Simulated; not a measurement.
# Mg4Si4Ce2, PBE: a self-consistent calculation at fixed positions

Program: an electronic-structure code (development build), plane waves with its own PAW datasets. The cell matches entry 1528260 of the Crystallography Open Database, at 0.962 times its volume per atom.

## Input

Lengths are in Å, energies in eV and positions fractional. Keys for the starting density, mixing and convergence are left out.

```yaml
crystal:
  lattice:
    - [4.19609573, 0.0, 5.69188045]
    - [0.0, 4.19609573, 0.0]
    - [4.19609573, 0.0, -5.69188045]
  atoms:
    - { symbol: Mg, position: [0.25, 0.5, 0.75] }
    - { symbol: Mg, position: [0.75, 0.5, 0.25] }
    - { symbol: Mg, position: [0.0, 0.0, 0.5] }
    - { symbol: Mg, position: [0.5, 0.0, 0.0] }
    - { symbol: Si, position: [0.37, 0.5, 0.13] }
    - { symbol: Si, position: [0.87, 0.5, 0.63] }
    - { symbol: Si, position: [0.13, 0.5, 0.37] }
    - { symbol: Si, position: [0.63, 0.5, 0.87] }
    - { symbol: Ce, position: [0.0, 0.0, 0.0], spin: 1.0 }
    - { symbol: Ce, position: [0.5, 0.0, 0.5], spin: -1.0 }
kpoints:
  mp_grid: { grid: [3, 4, 3], shift: [0.5, 0.5, 0.5] }
magnetization:
  spin_polarized: true
scf:
  occupations: { method: fermi_dirac }
hamiltonian:
  pseudopotentials: { kind: paw }
  xc: pbe
basis:
  ecutwfc: 420
```

## Result

- Free energy: -23392.4879 eV per cell, -2339.2488 eV per atom (its zero depends on the PAW datasets)
- Energy extrapolated to zero smearing: -23392.2849 eV per cell
- Valence electrons: 80
- k-points at the start of the run: 8
- Spin: collinear
- Total spin moment of the cell: about 0.0 μB

Electrons near each atom are the smooth valence density's integral over a sphere (radii in Å: Mg 1.40, Si 1.40, Ce 1.40). The spheres may overlap, only waves up to 11 Å⁻¹ are summed, and the values aren't ionic charges. The spin moments are the program's own, from other spheres that don't overlap.

| Atom | Electrons | Spin moment, μB |
|---|---|---|
| Mg 1 | 9.28 | 0.00 |
| Mg 2 | 9.28 | 0.00 |
| Mg 3 | 9.28 | 0.00 |
| Mg 4 | 9.28 | 0.00 |
| Si 5 | 3.39 | 0.00 |
| Si 6 | 3.39 | 0.00 |
| Si 7 | 3.39 | 0.00 |
| Si 8 | 3.39 | 0.00 |
| Ce 9 | 9.26 | 0.67 |
| Ce 10 | 9.26 | -0.67 |

Long-wave Fourier components of the smooth valence density, as its integral over the cell times exp(-iG·r), in electrons:

| h k l | d, Å | Re | Im |
|---|---|---|---|
| 1 0 -1 | 5.692 | -16.8 | 0.00 |
| 0 1 0 | 4.196 | 5.50 | 0.00 |
| 1 0 1 | 4.196 | 5.52 | 0.00 |
| 0 0 2 | 3.377 | 10.6 | 0.00 |
| 1 1 -1 | 3.377 | 10.6 | 0.00 |
| 1 -1 -1 | 3.377 | 10.6 | 0.00 |
| 2 0 0 | 3.377 | 10.6 | 0.00 |
| 1 1 1 | 2.967 | -15.3 | 0.00 |
| 1 -1 1 | 2.967 | -15.3 | 0.00 |
| 2 0 -2 | 2.846 | 32.0 | 0.00 |
| 0 1 2 | 2.631 | 33.8 | 0.00 |
| 0 1 -2 | 2.631 | 33.8 | 0.00 |
| 2 1 0 | 2.631 | 33.8 | 0.00 |
| 2 -1 0 | 2.631 | 33.8 | 0.00 |

This state isn't known to be the ground state. An open f shell has many self-consistent states, and a run often ends in a higher one.
